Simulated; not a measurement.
# O4SiBi2Er, a composed functional: a self-consistent calculation at fixed positions

Program: an electronic-structure code (development build), plane waves with its own PAW datasets. The cell is a known structure type with other elements put in, at an estimated volume. It was generated, and needn't be a real material.

## Input

Lengths are in Å, energies in eV and positions fractional. Keys for the starting density, mixing and convergence are left out.

```yaml
crystal:
  lattice:
    - [3.769783, 0.0, 0.0]
    - [0.0, 3.769783, 0.0]
    - [0.0, 0.0, 8.695512]
  atoms:
    - { symbol: O, position: [0.5, 0.0, 0.842] }
    - { symbol: O, position: [0.0, 0.5, 0.842] }
    - { symbol: O, position: [0.5, 0.0, 0.158] }
    - { symbol: O, position: [0.0, 0.5, 0.158] }
    - { symbol: Si, position: [0.0, 0.0, 0.5] }
    - { symbol: Bi, position: [0.5, 0.5, 0.7187] }
    - { symbol: Bi, position: [0.5, 0.5, 0.2813] }
    - { symbol: Er, position: [0.0, 0.0, 0.0] }
kpoints:
  mp_grid: { grid: [5, 5, 2], shift: [0.5, 0.5, 0.5] }
magnetization:
  spin_polarized: false
scf:
  occupations: { method: fermi_dirac }
  lower_state_search: "off"
hamiltonian:
  pseudopotentials: { kind: paw }
  xc: { exchange: { rpw86: 0.78, rpbe: 0.22 }, correlation: pbe }
total_charge: 1
basis:
  ecutwfc: 420
```

## Result

- Free energy: -40020.7784 eV per cell, -5002.5973 eV per atom (its zero depends on the PAW datasets)
- Energy extrapolated to zero smearing: -40020.4877 eV per cell
- Valence electrons: 79
- k-points at the start of the run: 6
- Spin: not polarised

Electrons near each atom are the smooth valence density's integral over a sphere (radii in Å: O 0.95, Si 1.40, Bi 1.40, Er 1.40). The spheres may overlap, only waves up to 11 Å⁻¹ are summed, and the values aren't ionic charges.

| Atom | Electrons |
|---|---|
| O 1 | 5.71 |
| O 2 | 5.71 |
| O 3 | 5.71 |
| O 4 | 5.71 |
| Si 5 | 2.68 |
| Bi 6 | 12.83 |
| Bi 7 | 12.83 |
| Er 8 | 20.02 |

Long-wave Fourier components of the smooth valence density, as its integral over the cell times exp(-iG·r), in electrons:

| h k l | d, Å | Re | Im |
|---|---|---|---|
| 0 0 1 | 8.695 | 24.7 | 0.00 |
| 0 0 2 | 4.348 | -8.44 | 0.00 |
| 0 1 0 | 3.770 | -1.01 | 0.00 |
| 1 0 0 | 3.770 | -1.01 | 0.00 |
| 0 1 1 | 3.459 | 18.0 | 0.00 |
| 0 1 -1 | 3.459 | 18.0 | 0.00 |
| 1 0 1 | 3.459 | 18.0 | 0.00 |
| 1 0 -1 | 3.459 | 18.0 | 0.00 |
| 0 0 3 | 2.898 | 4.31 | 0.00 |
| 0 1 2 | 2.848 | 28.4 | 0.00 |
| 0 1 -2 | 2.848 | 28.4 | 0.00 |
| 1 0 2 | 2.848 | 28.4 | 0.00 |
| 1 0 -2 | 2.848 | 28.4 | 0.00 |
| 1 1 0 | 2.666 | 11.0 | 0.00 |

This state isn't known to be the ground state.
